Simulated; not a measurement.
# Ir4Sb4S4, PBE: a self-consistent calculation at fixed positions

Program: an electronic-structure code (development build), plane waves with its own PAW datasets. The cell is strained, with displaced atoms. It was generated, and needn't be a real material.

## Input

Lengths are in Å, energies in eV and positions fractional. Keys for the starting density, mixing and convergence are left out.

```yaml
crystal:
  lattice:
    - [6.122069, 0.026211, 0.06501]
    - [0.026211, 5.89038, -0.149532]
    - [0.06501, -0.149532, 6.466672]
  atoms:
    - { symbol: Ir, position: [0.000772, 0.260556, 0.006378] }
    - { symbol: Ir, position: [0.008572, 0.746704, 0.507687] }
    - { symbol: Ir, position: [0.499437, 0.269689, 0.515719] }
    - { symbol: Ir, position: [0.516589, 0.772174, 0.99695] }
    - { symbol: Sb, position: [0.35053, 0.631922, 0.358558] }
    - { symbol: Sb, position: [0.637907, 0.396185, 0.863699] }
    - { symbol: Sb, position: [0.13795, 0.619938, 0.876375] }
    - { symbol: Sb, position: [0.85404, 0.360563, 0.372419] }
    - { symbol: S, position: [0.597119, 0.861572, 0.606395] }
    - { symbol: S, position: [0.40483, 0.113646, 0.12943] }
    - { symbol: S, position: [0.871674, 0.865621, 0.12609] }
    - { symbol: S, position: [0.084803, 0.129787, 0.611861] }
kpoints:
  mp_grid: { grid: [3, 3, 3], shift: [0.5, 0.5, 0.5] }
magnetization:
  spin_polarized: false
scf:
  occupations: { method: fermi_dirac }
  lower_state_search: "off"
hamiltonian:
  pseudopotentials: { kind: paw }
  xc: pbe
basis:
  ecutwfc: 420
```

## Result

- Free energy: -77289.6284 eV per cell, -6440.8024 eV per atom (its zero depends on the PAW datasets)
- Energy extrapolated to zero smearing: -77289.6248 eV per cell
- Valence electrons: 152
- k-points at the start of the run: 14
- Spin: not polarised

Electrons near each atom are the smooth valence density's integral over a sphere (radii in Å: Ir 1.40, Sb 1.40, S 1.32). The spheres may overlap, only waves up to 11 Å⁻¹ are summed, and the values aren't ionic charges.

| Atom | Electrons |
|---|---|
| Ir 1 | 16.08 |
| Ir 2 | 16.18 |
| Ir 3 | 16.14 |
| Ir 4 | 16.29 |
| Sb 5 | 13.38 |
| Sb 6 | 13.38 |
| Sb 7 | 13.28 |
| Sb 8 | 13.40 |
| S 9 | 5.29 |
| S 10 | 5.40 |
| S 11 | 5.33 |
| S 12 | 5.36 |

Long-wave Fourier components of the smooth valence density, as its integral over the cell times exp(-iG·r), in electrons:

| h k l | d, Å | Re | Im |
|---|---|---|---|
| 0 0 1 | 6.460 | -0.17 | 0.55 |
| 1 0 0 | 6.121 | -0.17 | 1.54 |
| 0 1 0 | 5.885 | -24.0 | 1.16 |
| 1 0 1 | 4.490 | -1.29 | 0.32 |
| 0 1 -1 | 4.460 | 0.70 | 3.96 |
| 1 0 -1 | 4.397 | 0.28 | 2.31 |
| 1 1 0 | 4.263 | 15.8 | -1.08 |
| 0 1 1 | 4.249 | 0.80 | -0.58 |
| 1 -1 0 | 4.222 | -18.1 | 1.71 |
| 1 -1 1 | 3.617 | 10.3 | 31.3 |
| 1 1 -1 | 3.592 | 1.34 | -27.9 |
| 1 1 1 | 3.525 | -15.2 | -28.2 |
| 1 -1 -1 | 3.457 | -11.5 | 25.7 |
| 0 0 2 | 3.230 | 40.1 | 22.0 |

This state isn't known to be the ground state.
